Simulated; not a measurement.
# Mn2Sb2S4Mo2, r2SCAN: a self-consistent calculation at fixed positions

Program: an electronic-structure code (development build), plane waves with its own PAW datasets. The cell is a slab in vacuum. It was generated, and needn't be a real material.

## Input

Lengths are in Å, energies in eV and positions fractional. Keys for the starting density, mixing and convergence are left out.

```yaml
crystal:
  lattice:
    - [8.545216, 0.0, 0.0]
    - [0.083136, 9.309299, 0.0]
    - [0.0, 0.0, 18.18088256]
  atoms:
    - { symbol: Mn, position: [0.845787, 0.501287, 0.50219839], spin: 4.5 }
    - { symbol: Sb, position: [0.475766, 0.818435, 0.48271868], spin: 0.0 }
    - { symbol: Sb, position: [0.223245, 0.190083, 0.5146709], spin: 0.0 }
    - { symbol: S, position: [0.758333, 0.763261, 0.46752406], spin: 0.0 }
    - { symbol: S, position: [0.927779, 0.249067, 0.53247594], spin: 0.0 }
    - { symbol: Mo, position: [0.539198, 0.428198, 0.51403618], spin: 2.0 }
    - { symbol: Mo, position: [0.142669, 0.585294, 0.48916538], spin: 2.0 }
    - { symbol: S, position: [0.519855, 0.058353, 0.50963668], spin: 0.0 }
    - { symbol: S, position: [0.142065, 0.957419, 0.48905505], spin: 0.0 }
    - { symbol: Mn, position: [0.846977, 0.00615, 0.49811489], spin: 4.5 }
kpoints:
  mp_grid: { grid: [2, 2, 1], shift: [0.0, 0.0, 0.0] }
magnetization:
  spin_polarized: true
scf:
  occupations: { method: methfessel_paxton, width: 0.1302 }
hamiltonian:
  pseudopotentials: { kind: paw }
  xc: r2scan
efield:
  axis: 3
  dipole_correction: true
  amplitude: -0.135
basis:
  ecutwfc: 500
```

## Result

- Free energy: -34356.2518 eV per cell, -3435.6252 eV per atom (its zero depends on the PAW datasets)
- Energy extrapolated to zero smearing: -34356.2515 eV per cell
- Valence electrons: 112
- k-points at the start of the run: 4
- Spin: collinear
- Total spin moment of the cell: about -1.9 μB

Electrons near each atom are the smooth valence density's integral over a sphere (radii in Å: Mn 1.40, Sb 1.40, S 1.32, Mo 1.40). The spheres may overlap, only waves up to 11 Å⁻¹ are summed, and the values aren't ionic charges. The spin moments are the program's own, from other spheres that don't overlap.

| Atom | Electrons | Spin moment, μB |
|---|---|---|
| Mn 1 | 13.91 | 3.96 |
| Sb 2 | 13.06 | -0.15 |
| Sb 3 | 13.02 | 0.11 |
| S 4 | 5.31 | -0.09 |
| S 5 | 5.30 | -0.06 |
| Mo 6 | 12.22 | -3.57 |
| Mo 7 | 12.22 | -3.48 |
| S 8 | 5.33 | -0.09 |
| S 9 | 5.34 | 0.02 |
| Mn 10 | 13.79 | 4.30 |

Long-wave Fourier components of the smooth valence density, as its integral over the cell times exp(-iG·r), in electrons:

| h k l | d, Å | Re | Im |
|---|---|---|---|
| 0 0 1 | 18.181 | -109 | 0.08 |
| 0 1 0 | 9.309 | -0.77 | -0.35 |
| 0 0 2 | 9.090 | 102 | -0.13 |
| 1 0 0 | 8.545 | 3.54 | 4.89 |
| 0 1 1 | 8.286 | 6.75 | -0.57 |
| 0 1 -1 | 8.286 | -5.08 | 1.26 |
| 1 0 1 | 7.733 | -3.22 | -4.40 |
| 1 0 -1 | 7.733 | -3.87 | -5.30 |
| 0 1 2 | 6.504 | -12.0 | 1.39 |
| 0 1 -2 | 6.504 | 9.96 | -2.08 |
| 1 1 0 | 6.323 | -7.40 | -9.86 |
| 1 -1 0 | 6.267 | 3.15 | 3.59 |
| 1 0 2 | 6.226 | 2.99 | 3.94 |
| 1 0 -2 | 6.226 | 4.16 | 5.54 |

This state isn't known to be the ground state.
